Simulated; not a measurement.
# BC, a composed functional: a self-consistent calculation at fixed positions

Program: an electronic-structure code (development build), plane waves with its own PAW datasets. The system is an isolated atom, molecule or cluster in a periodic box.

## Input

Lengths are in Å, energies in eV and positions fractional. Keys for the starting density, mixing and convergence are left out.

```yaml
crystal:
  lattice:
    - [11.109247, 0.0, 0.0]
    - [0.0, 10.724469, 0.0]
    - [0.0, 0.0, 12.076682]
  atoms:
    - { symbol: B, position: [0.51602525, 0.505549381, 0.55381784], spin: 0.0 }
    - { symbol: C, position: [0.48397475, 0.494450619, 0.44618216], spin: 1.0 }
kpoints:
  mp_grid: { grid: [1, 1, 1], shift: [0.0, 0.0, 0.0] }
magnetization:
  spin_polarized: true
scf:
  occupations: { method: gaussian, width: 0.0142 }
hamiltonian:
  pseudopotentials: { kind: paw }
  xc:
    exchange: { pbe: { weight: 1.0, kappa: 0.91, mu: 0.1902 } }
    correlation: lda
basis:
  ecutwfc: 420
```

## Result

- Free energy: -405.4136 eV per cell, -202.7068 eV per atom (its zero depends on the PAW datasets)
- Energy extrapolated to zero smearing: -405.4136 eV per cell
- Valence electrons: 7
- k-points at the start of the run: 1
- Spin: collinear
- Total spin moment of the cell: about 3.0 μB

Electrons near each atom are the smooth valence density's integral over a sphere (radii in Å: B 1.15, C 1.06). The spheres may overlap, only waves up to 11 Å⁻¹ are summed, and the values aren't ionic charges. The spin moments are the program's own, from other spheres that don't overlap.

| Atom | Electrons | Spin moment, μB |
|---|---|---|
| B 1 | 2.90 | 0.30 |
| C 2 | 3.60 | 0.49 |

Long-wave Fourier components of the smooth valence density, as its integral over the cell times exp(-iG·r), in electrons:

| h k l | d, Å | Re | Im |
|---|---|---|---|
| 0 0 1 | 12.077 | -6.24 | -0.45 |
| 1 0 0 | 11.109 | -6.60 | -0.14 |
| 0 1 0 | 10.725 | -6.61 | -0.05 |
| 1 0 1 | 8.176 | 5.64 | 0.57 |
| 1 0 -1 | 8.176 | 6.14 | -0.32 |
| 0 1 1 | 8.019 | 5.81 | 0.49 |
| 0 1 -1 | 8.019 | 5.98 | -0.40 |
| 1 1 0 | 7.716 | 6.21 | 0.18 |
| 1 -1 0 | 7.716 | 6.26 | 0.09 |
| 1 1 1 | 6.502 | -5.23 | -0.60 |
| 1 1 -1 | 6.502 | -5.87 | 0.27 |
| 1 -1 1 | 6.502 | -5.44 | -0.52 |
| 1 -1 -1 | 6.502 | -5.75 | 0.36 |
| 0 0 2 | 6.038 | 4.37 | 0.81 |

This state isn't known to be the ground state.
